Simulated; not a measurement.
# OsCd, r2SCAN: a self-consistent calculation at fixed positions

Program: an electronic-structure code (development build), plane waves with its own PAW datasets. The cell is a known structure type with other elements put in, at an estimated volume. It was generated, and needn't be a real material.

## Input

Lengths are in Å, energies in eV and positions fractional. Keys for the starting density, mixing and convergence are left out.

```yaml
crystal:
  lattice:
    - [3.386614, 0.0, 0.0]
    - [0.0, 3.386614, 0.0]
    - [0.0, 0.0, 3.386614]
  atoms:
    - { symbol: Os, position: [0.0, 0.0, 0.0] }
    - { symbol: Cd, position: [0.5, 0.5, 0.5] }
kpoints:
  mp_grid: { grid: [5, 5, 5], shift: [0.5, 0.5, 0.5] }
magnetization:
  spin_polarized: false
scf:
  occupations: { method: fermi_dirac }
  lower_state_search: "off"
hamiltonian:
  pseudopotentials: { kind: paw }
  xc: r2scan
basis:
  ecutwfc: 500
```

## Result

- Free energy: -19663.2512 eV per cell, -9831.6256 eV per atom (its zero depends on the PAW datasets)
- Energy extrapolated to zero smearing: -19663.1877 eV per cell
- Valence electrons: 36
- k-points at the start of the run: 10
- Spin: not polarised

Electrons near each atom are the smooth valence density's integral over a sphere (radii in Å: Os 1.40, Cd 1.40). The spheres may overlap, only waves up to 11 Å⁻¹ are summed, and the values aren't ionic charges.

| Atom | Electrons |
|---|---|
| Os 1 | 14.43 |
| Cd 2 | 18.82 |

Long-wave Fourier components of the smooth valence density, as its integral over the cell times exp(-iG·r), in electrons:

| h k l | d, Å | Re | Im |
|---|---|---|---|
| 0 0 1 | 3.387 | -4.35 | 0.00 |
| 0 1 0 | 3.387 | -4.35 | 0.00 |
| 1 0 0 | 3.387 | -4.35 | 0.00 |
| 0 1 1 | 2.395 | 18.1 | 0.00 |
| 0 1 -1 | 2.395 | 18.1 | 0.00 |
| 1 0 1 | 2.395 | 18.1 | 0.00 |
| 1 0 -1 | 2.395 | 18.1 | 0.00 |
| 1 1 0 | 2.395 | 18.1 | 0.00 |
| 1 -1 0 | 2.395 | 18.1 | 0.00 |
| 1 1 1 | 1.955 | -4.09 | 0.00 |
| 1 1 -1 | 1.955 | -4.09 | 0.00 |
| 1 -1 1 | 1.955 | -4.09 | 0.00 |
| 1 -1 -1 | 1.955 | -4.09 | 0.00 |
| 0 0 2 | 1.693 | 11.0 | 0.00 |

This state isn't known to be the ground state.
